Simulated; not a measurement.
# Tl2HgGeSe4, LDA: a self-consistent calculation at fixed positions

Program: an electronic-structure code (development build), plane waves with its own PAW datasets. The cell is a slab in vacuum. It was generated, and needn't be a real material.

## Input

Lengths are in Å, energies in eV and positions fractional. Keys for the starting density, mixing and convergence are left out.

```yaml
crystal:
  lattice:
    - [6.750391, 0.0, 0.0]
    - [-3.049007, 5.775481, 0.0]
    - [0.0, 0.0, 14.524199]
  atoms:
    - { symbol: Tl, position: [0.136121, 0.841127, 0.24189] }
    - { symbol: Tl, position: [0.65675, 0.319445, 0.248386] }
    - { symbol: Hg, position: [0.436399, 0.647893, 0.049846] }
    - { symbol: Ge, position: [0.906208, 0.099932, 0.072588] }
    - { symbol: Se, position: [0.168262, 0.372064, 0.223803] }
    - { symbol: Se, position: [0.476373, 0.012401, 0.067459] }
    - { symbol: Se, position: [0.649439, 0.750584, 0.306286] }
    - { symbol: Se, position: [0.937416, 0.68515, 0.048181] }
kpoints:
  mp_grid: { grid: [3, 3, 1], shift: [0.0, 0.0, 0.0] }
magnetization:
  spin_polarized: false
scf:
  occupations: { method: fermi_dirac }
  lower_state_search: "off"
hamiltonian:
  pseudopotentials: { kind: paw }
  xc: lda
basis:
  ecutwfc: 420
```

## Result

- Free energy: -61560.7657 eV per cell, -7695.0957 eV per atom (its zero depends on the PAW datasets)
- Energy extrapolated to zero smearing: -61560.6498 eV per cell
- Valence electrons: 124
- k-points at the start of the run: 5
- Spin: not polarised

Electrons near each atom are the smooth valence density's integral over a sphere (radii in Å: Tl 1.40, Hg 1.40, Ge 1.40, Se 1.40). The spheres may overlap, only waves up to 11 Å⁻¹ are summed, and the values aren't ionic charges.

| Atom | Electrons |
|---|---|
| Tl 1 | 11.18 |
| Tl 2 | 11.16 |
| Hg 3 | 18.60 |
| Ge 4 | 12.41 |
| Se 5 | 14.69 |
| Se 6 | 15.06 |
| Se 7 | 14.67 |
| Se 8 | 14.70 |

Long-wave Fourier components of the smooth valence density, as its integral over the cell times exp(-iG·r), in electrons:

| h k l | d, Å | Re | Im |
|---|---|---|---|
| 0 0 1 | 14.524 | 58.0 | -78.5 |
| 0 0 2 | 7.262 | -3.47 | -36.9 |
| 1 0 0 | 5.970 | -7.07 | 3.47 |
| 0 1 0 | 5.776 | -0.42 | 22.1 |
| 1 -1 0 | 5.683 | 1.42 | 13.6 |
| 1 0 1 | 5.521 | -0.76 | -1.06 |
| 1 0 -1 | 5.521 | -2.94 | -5.41 |
| 0 1 1 | 5.367 | 12.2 | 14.7 |
| 0 1 -1 | 5.367 | -1.86 | 8.67 |
| 1 -1 1 | 5.293 | -1.52 | 4.40 |
| 1 -1 -1 | 5.293 | -15.5 | 11.9 |
| 0 0 3 | 4.841 | 27.8 | -10.1 |
| 1 0 2 | 4.612 | -14.4 | -0.01 |
| 1 0 -2 | 4.612 | 2.62 | 7.65 |

This state isn't known to be the ground state.
